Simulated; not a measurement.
# Tl3Sm3Mg3, a composed functional: a self-consistent calculation at fixed positions

Program: an electronic-structure code (development build), plane waves with its own PAW datasets. The cell matches entry 7222794 of the Crystallography Open Database, at 1.029 times its volume per atom.

## Input

Lengths are in Å, energies in eV and positions fractional. Keys for the starting density, mixing and convergence are left out.

```yaml
crystal:
  lattice:
    - [3.837486, 6.646719, 0.0]
    - [-3.837486, 6.646719, 0.0]
    - [0.0, 0.0, 4.703406]
  atoms:
    - { symbol: Tl, position: [0.3333, 0.3334, 0.5] }
    - { symbol: Tl, position: [0.6667, 0.6666, 0.5] }
    - { symbol: Tl, position: [0.0, 0.0, 0.0] }
    - { symbol: Sm, position: [0.57295, 0.42705, 0.0] }
    - { symbol: Sm, position: [0.42705, 0.0, 0.0] }
    - { symbol: Sm, position: [0.0, 0.57295, 0.0] }
    - { symbol: Mg, position: [0.2437, 0.7563, 0.5] }
    - { symbol: Mg, position: [0.7563, 0.0, 0.5] }
    - { symbol: Mg, position: [0.0, 0.2437, 0.5] }
kpoints:
  mp_grid: { grid: [3, 3, 4], shift: [0.0, 0.0, 0.5] }
magnetization:
  spin_polarized: false
scf:
  occupations: { method: methfessel_paxton, width: 0.2676 }
  lower_state_search: "off"
hamiltonian:
  pseudopotentials: { kind: paw }
  xc:
    exchange: { pbe: { weight: 1.0, kappa: 0.862, mu: 0.1723 } }
    correlation: { pbe: { weight: 1.0, beta: 0.0764 } }
basis:
  ecutwfc: 420
```

## Result

- Free energy: -64378.3069 eV per cell, -7153.1452 eV per atom (its zero depends on the PAW datasets)
- Energy extrapolated to zero smearing: -64378.0210 eV per cell
- Valence electrons: 117
- k-points at the start of the run: 8
- Spin: not polarised

Electrons near each atom are the smooth valence density's integral over a sphere (radii in Å: Tl 1.40, Sm 1.40, Mg 1.40). The spheres may overlap, only waves up to 11 Å⁻¹ are summed, and the values aren't ionic charges.

| Atom | Electrons |
|---|---|
| Tl 1 | 11.47 |
| Tl 2 | 11.47 |
| Tl 3 | 11.42 |
| Sm 4 | 13.65 |
| Sm 5 | 13.65 |
| Sm 6 | 13.65 |
| Mg 7 | 8.92 |
| Mg 8 | 8.92 |
| Mg 9 | 8.92 |

Long-wave Fourier components of the smooth valence density, as its integral over the cell times exp(-iG·r), in electrons:

| h k l | d, Å | Re | Im |
|---|---|---|---|
| 0 1 0 | 6.647 | -1.14 | 0.00 |
| 1 1 0 | 6.647 | -1.13 | 0.00 |
| 1 0 0 | 6.647 | -1.13 | 0.00 |
| 0 0 1 | 4.703 | 0.90 | 0.00 |
| 0 1 1 | 3.839 | 0.51 | 0.00 |
| 0 1 -1 | 3.839 | 0.51 | 0.00 |
| 1 1 1 | 3.839 | 0.50 | 0.00 |
| 1 1 -1 | 3.839 | 0.50 | 0.00 |
| 1 0 1 | 3.839 | 0.50 | 0.00 |
| 1 0 -1 | 3.839 | 0.50 | 0.00 |
| 1 2 0 | 3.837 | 6.41 | -2.72 |
| 1 -1 0 | 3.837 | 6.41 | -2.72 |
| 2 1 0 | 3.837 | 6.41 | 2.72 |
| 0 2 0 | 3.323 | 13.6 | 0.00 |

This state isn't known to be the ground state.
